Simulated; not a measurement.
# NiO2H2, a composed functional: a self-consistent calculation at fixed positions

Program: an electronic-structure code (development build), plane waves with its own PAW datasets. The cell is strained, with displaced atoms. It was generated, and needn't be a real material.

## Input

Lengths are in Å, energies in eV and positions fractional. Keys for the starting density, mixing and convergence are left out.

```yaml
crystal:
  lattice:
    - [3.109978, 0.004723, 0.00745]
    - [-1.550898, 2.681481, -0.001621]
    - [0.010975, 0.003579, 4.559211]
  atoms:
    - { symbol: Ni, position: [0.946961, 0.962623, 0.038076], spin: 2.0 }
    - { symbol: O, position: [0.331024, 0.644246, 0.205696] }
    - { symbol: O, position: [0.637898, 0.28345, 0.768797] }
    - { symbol: H, position: [0.352693, 0.652885, 0.480274] }
    - { symbol: H, position: [0.640453, 0.272696, 0.552306] }
kpoints:
  mp_grid: { grid: [7, 7, 4], shift: [0, 0, 0] }
magnetization:
  spin_polarized: true
scf:
  occupations: { method: fermi_dirac }
hamiltonian:
  pseudopotentials: { kind: paw }
  xc:
    exchange: pbe
    correlation: pbe
    exx: { coeff: 0.408, omega: 0.172 }
basis:
  ecutwfc: 420
```

## Result

- Free energy: -7003.2218 eV per cell, -1400.6444 eV per atom (its zero depends on the PAW datasets)
- Energy extrapolated to zero smearing: -7003.2218 eV per cell
- Valence electrons: 32
- k-points at the start of the run: 99
- Spin: collinear
- Total spin moment of the cell: about 2.0 μB

Electrons near each atom are the smooth valence density's integral over a sphere (radii in Å: Ni 1.38, O 0.95, H 0.66). The spheres may overlap, only waves up to 11 Å⁻¹ are summed, and the values aren't ionic charges. The spin moments are the program's own, from other spheres that don't overlap.

| Atom | Electrons | Spin moment, μB |
|---|---|---|
| Ni 1 | 17.86 | 1.71 |
| O 2 | 5.82 | 0.09 |
| O 3 | 5.89 | 0.04 |
| H 4 | 0.57 | -0.01 |
| H 5 | 1.02 | 0.00 |

Long-wave Fourier components of the smooth valence density, as its integral over the cell times exp(-iG·r), in electrons:

| h k l | d, Å | Re | Im |
|---|---|---|---|
| 0 0 1 | 4.559 | 15.8 | -3.31 |
| 1 0 0 | 2.695 | 6.78 | 3.73 |
| 1 -1 0 | 2.687 | 8.09 | 1.85 |
| 0 1 0 | 2.684 | 8.66 | 2.06 |
| 1 0 1 | 2.325 | 5.38 | -0.14 |
| 1 -1 1 | 2.318 | 17.6 | -2.06 |
| 1 0 -1 | 2.315 | 15.5 | 6.49 |
| 0 1 1 | 2.314 | 17.7 | 1.79 |
| 1 -1 -1 | 2.312 | 4.49 | 5.35 |
| 0 1 -1 | 2.311 | 3.48 | 4.38 |
| 0 0 2 | 2.280 | 4.21 | -6.55 |
| 1 0 2 | 1.745 | 10.2 | -1.06 |
| 1 -1 2 | 1.741 | 12.1 | -3.17 |
| 0 1 2 | 1.739 | 11.9 | -0.93 |

This state isn't known to be the ground state.
